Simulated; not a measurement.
# SnNbRh, a composed functional: a self-consistent calculation at fixed positions

Program: an electronic-structure code (development build), plane waves with its own PAW datasets. The cell matches entry 1523921 of the Crystallography Open Database, at 0.992 times its volume per atom.

## Input

Lengths are in Å, energies in eV and positions fractional. Keys for the starting density, mixing and convergence are left out.

```yaml
crystal:
  lattice:
    - [0.0, 3.057507, 3.057507]
    - [3.057507, 0.0, 3.057507]
    - [3.057507, 3.057507, 0.0]
  atoms:
    - { symbol: Sn, position: [0.25, 0.25, 0.25] }
    - { symbol: Nb, position: [0.0, 0.0, 0.0] }
    - { symbol: Rh, position: [0.5, 0.5, 0.5] }
kpoints:
  mp_grid: { grid: [3, 3, 3], shift: [0, 0, 0] }
magnetization:
  spin_polarized: false
scf:
  occupations: { method: fermi_dirac, width: 0.1228 }
hamiltonian:
  pseudopotentials: { kind: paw }
  xc:
    exchange: pbe
    correlation: pbe
    exx: [{ coeff: 0.322, omega: 0.504 }, { coeff: 0.061 }]
basis:
  ecutwfc: 420
```

## Result

The hybrid ran on the mesh above. Its free energy and density were then corrected to a 5×5×5 mesh, by adding the change that a PBE run showed between the two meshes.

- Free energy: -16988.5161 eV per cell, -5662.8387 eV per atom (its zero depends on the PAW datasets)
- Valence electrons: 44
- k-points at the start of the run: 4
- Spin: not polarised

Electrons near each atom are the smooth valence density's integral over a sphere (radii in Å: Sn 1.40, Nb 1.40, Rh 1.40). The spheres may overlap, only waves up to 11 Å⁻¹ are summed, and the values aren't ionic charges.

| Atom | Electrons |
|---|---|
| Sn 1 | 12.89 |
| Nb 2 | 11.28 |
| Rh 3 | 16.41 |

Long-wave Fourier components of the smooth valence density, as its integral over the cell times exp(-iG·r), in electrons:

| h k l | d, Å | Re | Im |
|---|---|---|---|
| 0 0 1 | 3.530 | -4.27 | -9.24 |
| 0 1 0 | 3.530 | -4.27 | -9.24 |
| 1 0 0 | 3.530 | -4.27 | -9.24 |
| 1 1 1 | 3.530 | -4.27 | 9.24 |
| 0 1 1 | 3.058 | 9.40 | 0.00 |
| 1 0 1 | 3.058 | 9.40 | 0.00 |
| 1 1 0 | 3.058 | 9.40 | 0.00 |
| 0 1 -1 | 2.162 | 17.5 | 0.00 |
| 1 0 -1 | 2.162 | 17.5 | 0.00 |
| 1 1 2 | 2.162 | 17.5 | 0.00 |
| 1 -1 0 | 2.162 | 17.5 | 0.00 |
| 1 2 1 | 2.162 | 17.5 | 0.00 |
| 2 1 1 | 2.162 | 17.5 | 0.00 |
| 0 1 2 | 1.844 | -2.63 | 4.56 |

This state isn't known to be the ground state.
